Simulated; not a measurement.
# SrO6H2Cu, PBE: a self-consistent calculation at fixed positions

Program: an electronic-structure code (development build), plane waves with its own PAW datasets. The cell is a known structure type with other elements put in, at an estimated volume. It was generated, and needn't be a real material.

## Input

Lengths are in Å, energies in eV and positions fractional. Keys for the starting density, mixing and convergence are left out.

```yaml
crystal:
  lattice:
    - [2.38463, -4.1303, 0.0]
    - [-2.38463, 1.376763, 5.395056]
    - [-2.38463, -4.1303, 0.0]
  atoms:
    - { symbol: Sr, position: [0.0, 0.0, 0.0] }
    - { symbol: O, position: [0.787, 0.738, 0.54] }
    - { symbol: O, position: [0.278, 0.738, 0.673] }
    - { symbol: O, position: [0.411, 0.738, 0.049] }
    - { symbol: O, position: [0.213, 0.262, 0.46] }
    - { symbol: O, position: [0.722, 0.262, 0.327] }
    - { symbol: O, position: [0.589, 0.262, 0.951] }
    - { symbol: H, position: [0.524, 0.786, 0.738] }
    - { symbol: H, position: [0.476, 0.214, 0.262] }
    - { symbol: Cu, position: [0.0, 0.5, 0.5], spin: 1.0 }
kpoints:
  mp_grid: { grid: [5, 4, 5], shift: [0.0, 0.5, 0.0] }
magnetization:
  spin_polarized: true
scf:
  occupations: { method: cold, width: 0.038 }
hamiltonian:
  pseudopotentials: { kind: paw }
  xc: pbe
basis:
  ecutwfc: 420
```

## Result

- Free energy: -13593.1974 eV per cell, -1359.3197 eV per atom (its zero depends on the PAW datasets)
- Energy extrapolated to zero smearing: -13593.1974 eV per cell
- Valence electrons: 67
- k-points at the start of the run: 50
- Spin: collinear
- Total spin moment of the cell: about 5.9 μB

Electrons near each atom are the smooth valence density's integral over a sphere (radii in Å: Sr 1.40, O 0.95, H 0.66, Cu 1.40). The spheres may overlap, only waves up to 11 Å⁻¹ are summed, and the values aren't ionic charges. The spin moments are the program's own, from other spheres that don't overlap.

| Atom | Electrons | Spin moment, μB |
|---|---|---|
| Sr 1 | 8.08 | 0.02 |
| O 2 | 5.47 | 0.53 |
| O 3 | 5.47 | 0.54 |
| O 4 | 5.47 | 0.54 |
| O 5 | 5.47 | 0.53 |
| O 6 | 5.47 | 0.54 |
| O 7 | 5.47 | 0.54 |
| H 8 | 0.79 | 0.00 |
| H 9 | 0.79 | 0.00 |
| Cu 10 | 18.89 | 0.60 |

Long-wave Fourier components of the smooth valence density, as its integral over the cell times exp(-iG·r), in electrons:

| h k l | d, Å | Re | Im |
|---|---|---|---|
| 0 1 0 | 5.395 | -11.8 | 0.00 |
| 1 0 1 | 4.002 | -14.7 | 0.00 |
| 0 0 1 | 4.002 | -14.7 | 0.00 |
| 1 -1 0 | 4.002 | -14.7 | 0.00 |
| 1 -1 1 | 3.679 | 12.3 | 0.00 |
| 0 1 1 | 3.679 | 12.3 | 0.00 |
| 1 0 0 | 3.679 | 12.3 | 0.00 |
| 0 1 -1 | 2.890 | 26.9 | 0.00 |
| 1 1 1 | 2.890 | 26.9 | 0.00 |
| 1 -2 0 | 2.890 | 26.9 | 0.00 |
| 0 2 0 | 2.697 | -6.99 | 0.00 |
| 0 2 1 | 2.548 | -5.21 | 0.00 |
| 1 -2 1 | 2.548 | -5.21 | 0.00 |
| 1 1 0 | 2.548 | -5.21 | 0.00 |

This state isn't known to be the ground state.
